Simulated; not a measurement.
# Rh3SnLa, a composed functional: a self-consistent calculation at fixed positions

Program: an electronic-structure code (development build), plane waves with its own PAW datasets. The cell is a known structure type with other elements put in, at an estimated volume. It was generated, and needn't be a real material.

## Input

Lengths are in Å, energies in eV and positions fractional. Keys for the starting density, mixing and convergence are left out.

```yaml
crystal:
  lattice:
    - [4.616894, 0.0, 0.0]
    - [0.0, 4.616894, 0.0]
    - [0.0, 0.0, 4.616894]
  atoms:
    - { symbol: Rh, position: [0.0, 0.5, 0.5] }
    - { symbol: Rh, position: [0.5, 0.0, 0.5] }
    - { symbol: Rh, position: [0.5, 0.5, 0.0] }
    - { symbol: Sn, position: [0.5, 0.5, 0.5] }
    - { symbol: La, position: [0.0, 0.0, 0.0] }
kpoints:
  mp_grid: { grid: [2, 2, 2], shift: [0, 0, 0] }
magnetization:
  spin_polarized: false
scf:
  occupations: { method: fermi_dirac }
hamiltonian:
  pseudopotentials: { kind: paw }
  xc:
    exchange: pbe
    correlation: pbe
    exx: { coeff: 0.394, omega: 0.299 }
basis:
  ecutwfc: 420
```

## Result

The hybrid ran on the mesh above. Its free energy and density were then corrected to a 4×4×4 mesh, by adding the change that a PBE run showed between the two meshes.

- Free energy: -31506.0531 eV per cell, -6301.2106 eV per atom (its zero depends on the PAW datasets)
- Valence electrons: 76
- k-points at the start of the run: 4
- Spin: not polarised

Electrons near each atom are the smooth valence density's integral over a sphere (radii in Å: Rh 1.40, Sn 1.40, La 1.40). The spheres may overlap, only waves up to 11 Å⁻¹ are summed, and the values aren't ionic charges.

| Atom | Electrons |
|---|---|
| Rh 1 | 16.60 |
| Rh 2 | 16.60 |
| Rh 3 | 16.60 |
| Sn 4 | 13.55 |
| La 5 | 8.01 |

Long-wave Fourier components of the smooth valence density, as its integral over the cell times exp(-iG·r), in electrons:

| h k l | d, Å | Re | Im |
|---|---|---|---|
| 0 0 1 | 4.617 | -18.0 | 0.00 |
| 0 1 0 | 4.617 | -18.0 | 0.00 |
| 1 0 0 | 4.617 | -18.0 | 0.00 |
| 0 1 1 | 3.265 | 1.60 | 0.00 |
| 0 1 -1 | 3.265 | 1.60 | 0.00 |
| 1 0 1 | 3.265 | 1.60 | 0.00 |
| 1 0 -1 | 3.265 | 1.60 | 0.00 |
| 1 1 0 | 3.265 | 1.60 | 0.00 |
| 1 -1 0 | 3.265 | 1.60 | 0.00 |
| 1 1 1 | 2.666 | 24.8 | 0.00 |
| 1 1 -1 | 2.666 | 24.8 | 0.00 |
| 1 -1 1 | 2.666 | 24.8 | 0.00 |
| 1 -1 -1 | 2.666 | 24.8 | 0.00 |
| 0 0 2 | 2.308 | 33.1 | 0.00 |

This state isn't known to be the ground state.
